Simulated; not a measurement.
# La2Ni4, PBE: a self-consistent calculation at fixed positions

Program: an electronic-structure code (development build), plane waves with its own PAW datasets. The cell is a known structure type with other elements put in, at an estimated volume. It was generated, and needn't be a real material.

## Input

Lengths are in Å, energies in eV and positions fractional. Keys for the starting density, mixing and convergence are left out.

```yaml
crystal:
  lattice:
    - [0.0, 3.710381, 3.710381]
    - [3.710381, 0.0, 3.710381]
    - [3.710381, 3.710381, 0.0]
  atoms:
    - { symbol: La, position: [0.0, 0.0, 0.0] }
    - { symbol: La, position: [0.25, 0.25, 0.25] }
    - { symbol: Ni, position: [0.625, 0.625, 0.625] }
    - { symbol: Ni, position: [0.125, 0.625, 0.625] }
    - { symbol: Ni, position: [0.625, 0.625, 0.125] }
    - { symbol: Ni, position: [0.625, 0.125, 0.625] }
kpoints:
  mp_grid: { grid: [4, 4, 4], shift: [0.0, 0.0, 0.0] }
magnetization:
  spin_polarized: false
scf:
  occupations: { method: fermi_dirac, width: 0.0418 }
  lower_state_search: "off"
hamiltonian:
  pseudopotentials: { kind: paw }
  xc: pbe
basis:
  ecutwfc: 420
```

## Result

- Free energy: -35860.9680 eV per cell, -5976.8280 eV per atom (its zero depends on the PAW datasets)
- Energy extrapolated to zero smearing: -35860.9600 eV per cell
- Valence electrons: 94
- k-points at the start of the run: 8
- Spin: not polarised

Electrons near each atom are the smooth valence density's integral over a sphere (radii in Å: La 1.40, Ni 1.38). The spheres may overlap, only waves up to 11 Å⁻¹ are summed, and the values aren't ionic charges.

| Atom | Electrons |
|---|---|
| La 1 | 8.44 |
| La 2 | 8.44 |
| Ni 3 | 17.57 |
| Ni 4 | 17.57 |
| Ni 5 | 17.57 |
| Ni 6 | 17.57 |

Long-wave Fourier components of the smooth valence density, as its integral over the cell times exp(-iG·r), in electrons:

| h k l | d, Å | Re | Im |
|---|---|---|---|
| 0 0 1 | 4.284 | -15.6 | 15.6 |
| 0 1 0 | 4.284 | -15.6 | 15.6 |
| 1 0 0 | 4.284 | -15.6 | 15.6 |
| 1 1 1 | 4.284 | -15.6 | -15.6 |
| 0 1 -1 | 2.624 | 6.10 | 0.00 |
| 1 0 -1 | 2.624 | 6.10 | 0.00 |
| 1 1 2 | 2.624 | 6.10 | 0.00 |
| 1 -1 0 | 2.624 | 6.10 | 0.00 |
| 1 2 1 | 2.624 | 6.10 | 0.00 |
| 2 1 1 | 2.624 | 6.10 | 0.00 |
| 0 1 2 | 2.237 | 18.2 | 18.2 |
| 0 2 1 | 2.237 | 18.2 | 18.2 |
| 1 0 2 | 2.237 | 18.2 | 18.2 |
| 1 1 -1 | 2.237 | 18.2 | -18.2 |

This state isn't known to be the ground state.
